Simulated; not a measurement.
# IrF6O2, r2SCAN: a self-consistent calculation at fixed positions

Program: an electronic-structure code (development build), plane waves with its own PAW datasets. The cell is a known structure type with other elements put in, at an estimated volume. It was generated, and needn't be a real material.

## Input

Lengths are in Å, energies in eV and positions fractional. Keys for the starting density, mixing and convergence are left out.

```yaml
crystal:
  lattice:
    - [4.989619, 0.0, 0.0]
    - [1.065183, 4.929176, 0.0]
    - [0.030313, 1.006487, 4.947928]
  atoms:
    - { symbol: Ir, position: [0.0, 0.0, 0.0] }
    - { symbol: F, position: [0.08929, 0.23128, 0.68493] }
    - { symbol: F, position: [0.91071, 0.76872, 0.31507] }
    - { symbol: O, position: [0.5379, 0.57518, 0.55197] }
    - { symbol: O, position: [0.4621, 0.42482, 0.44803] }
    - { symbol: F, position: [0.22848, 0.6859, 0.90448] }
    - { symbol: F, position: [0.77152, 0.3141, 0.09552] }
    - { symbol: F, position: [0.29551, 0.05159, 0.19543] }
    - { symbol: F, position: [0.70449, 0.94841, 0.80457] }
kpoints:
  mp_grid: { grid: [4, 4, 4], shift: [0.5, 0.0, 0.0] }
magnetization:
  spin_polarized: false
scf:
  occupations: { method: fermi_dirac }
  lower_state_search: "off"
hamiltonian:
  pseudopotentials: { kind: paw }
  xc: r2scan
basis:
  ecutwfc: 500
```

## Result

- Free energy: -17931.6526 eV per cell, -1992.4058 eV per atom (its zero depends on the PAW datasets)
- Energy extrapolated to zero smearing: -17931.4223 eV per cell
- Valence electrons: 71
- k-points at the start of the run: 32
- Spin: not polarised

Electrons near each atom are the smooth valence density's integral over a sphere (radii in Å: Ir 1.40, F 0.96, O 0.95). The spheres may overlap, only waves up to 11 Å⁻¹ are summed, and the values aren't ionic charges.

| Atom | Electrons |
|---|---|
| Ir 1 | 16.87 |
| F 2 | 6.70 |
| F 3 | 6.70 |
| O 4 | 6.07 |
| O 5 | 6.07 |
| F 6 | 6.70 |
| F 7 | 6.70 |
| F 8 | 6.71 |
| F 9 | 6.71 |

Long-wave Fourier components of the smooth valence density, as its integral over the cell times exp(-iG·r), in electrons:

| h k l | d, Å | Re | Im |
|---|---|---|---|
| 0 0 1 | 4.948 | 13.3 | 0.00 |
| 1 0 0 | 4.874 | 12.2 | 0.00 |
| 0 1 0 | 4.830 | 12.6 | 0.00 |
| 1 1 0 | 3.870 | 16.9 | 0.00 |
| 0 1 1 | 3.863 | 18.5 | 0.00 |
| 1 0 -1 | 3.538 | 14.5 | 0.00 |
| 1 0 1 | 3.410 | 16.0 | 0.00 |
| 1 1 1 | 3.262 | 11.2 | 0.00 |
| 0 1 -1 | 3.156 | 16.8 | 0.00 |
| 1 -1 0 | 3.114 | 14.8 | 0.00 |
| 1 1 -1 | 2.872 | 11.5 | 0.00 |
| 1 -1 -1 | 2.837 | 10.5 | 0.00 |
| 0 0 2 | 2.474 | 2.94 | 0.00 |
| 1 -1 1 | 2.471 | -26.5 | 0.00 |

This state isn't known to be the ground state.
